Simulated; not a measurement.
# Cu5Y, r2SCAN: a self-consistent calculation at fixed positions

Program: an electronic-structure code (development build), plane waves with its own PAW datasets. The cell is a slab in vacuum. It was generated, and needn't be a real material.

## Input

Lengths are in Å, energies in eV and positions fractional. Keys for the starting density, mixing and convergence are left out.

```yaml
crystal:
  lattice:
    - [8.563556, 0.0, 0.0]
    - [0.019526, 4.192425, 0.0]
    - [0.0, 0.0, 18.38595545]
  atoms:
    - { symbol: Cu, position: [0.455901, 0.989526, 0.46846129], spin: 1.0 }
    - { symbol: Cu, position: [0.791273, 0.976443, 0.47192838], spin: -1.0 }
    - { symbol: Cu, position: [0.613558, 0.45877, 0.4623094], spin: 1.0 }
    - { symbol: Cu, position: [0.38341, 0.467461, 0.5376906], spin: -1.0 }
    - { symbol: Cu, position: [0.857376, 0.457768, 0.52911154], spin: 1.0 }
    - { symbol: "Y", position: [0.132452, 0.02171, 0.46732155], spin: 0.0 }
kpoints:
  mp_grid: { grid: [2, 4, 1], shift: [0.0, 0.0, 0.0] }
magnetization:
  spin_polarized: true
scf:
  occupations: { method: fermi_dirac }
hamiltonian:
  pseudopotentials: { kind: paw }
  xc: r2scan
efield:
  axis: 3
  dipole_correction: true
  amplitude: 0.084
basis:
  ecutwfc: 500
```

## Result

- Free energy: -37009.0467 eV per cell, -6168.1745 eV per atom (its zero depends on the PAW datasets)
- Energy extrapolated to zero smearing: -37008.9676 eV per cell
- Valence electrons: 106
- k-points at the start of the run: 6
- Spin: collinear
- Total spin moment of the cell: about 0.5 μB

Electrons near each atom are the smooth valence density's integral over a sphere (radii in Å: Cu 1.40, Y 1.40). The spheres may overlap, only waves up to 11 Å⁻¹ are summed, and the values aren't ionic charges. The spin moments are the program's own, from other spheres that don't overlap.

| Atom | Electrons | Spin moment, μB |
|---|---|---|
| Cu 1 | 18.43 | 0.01 |
| Cu 2 | 18.42 | 0.01 |
| Cu 3 | 18.47 | 0.01 |
| Cu 4 | 18.28 | 0.02 |
| Cu 5 | 18.32 | 0.01 |
| Y 6 | 8.65 | 0.11 |

Long-wave Fourier components of the smooth valence density, as its integral over the cell times exp(-iG·r), in electrons:

| h k l | d, Å | Re | Im |
|---|---|---|---|
| 0 0 1 | 18.386 | -103 | -5.76 |
| 0 0 2 | 9.193 | 93.2 | 10.8 |
| 1 0 0 | 8.563 | -22.5 | 19.7 |
| 1 0 1 | 7.763 | 25.5 | -15.8 |
| 1 0 -1 | 7.763 | 17.9 | -22.9 |
| 1 0 2 | 6.266 | -26.6 | 11.5 |
| 1 0 -2 | 6.266 | -12.0 | 25.2 |
| 0 0 3 | 6.129 | -79.2 | -14.7 |
| 1 0 3 | 4.984 | 25.9 | -7.01 |
| 1 0 -3 | 4.984 | 5.50 | -26.4 |
| 0 0 4 | 4.596 | 62.2 | 17.2 |
| 2 0 0 | 4.282 | -0.50 | 26.3 |
| 0 1 0 | 4.192 | -8.32 | -9.29 |
| 2 0 1 | 4.170 | -8.05 | -26.6 |

This state isn't known to be the ground state.
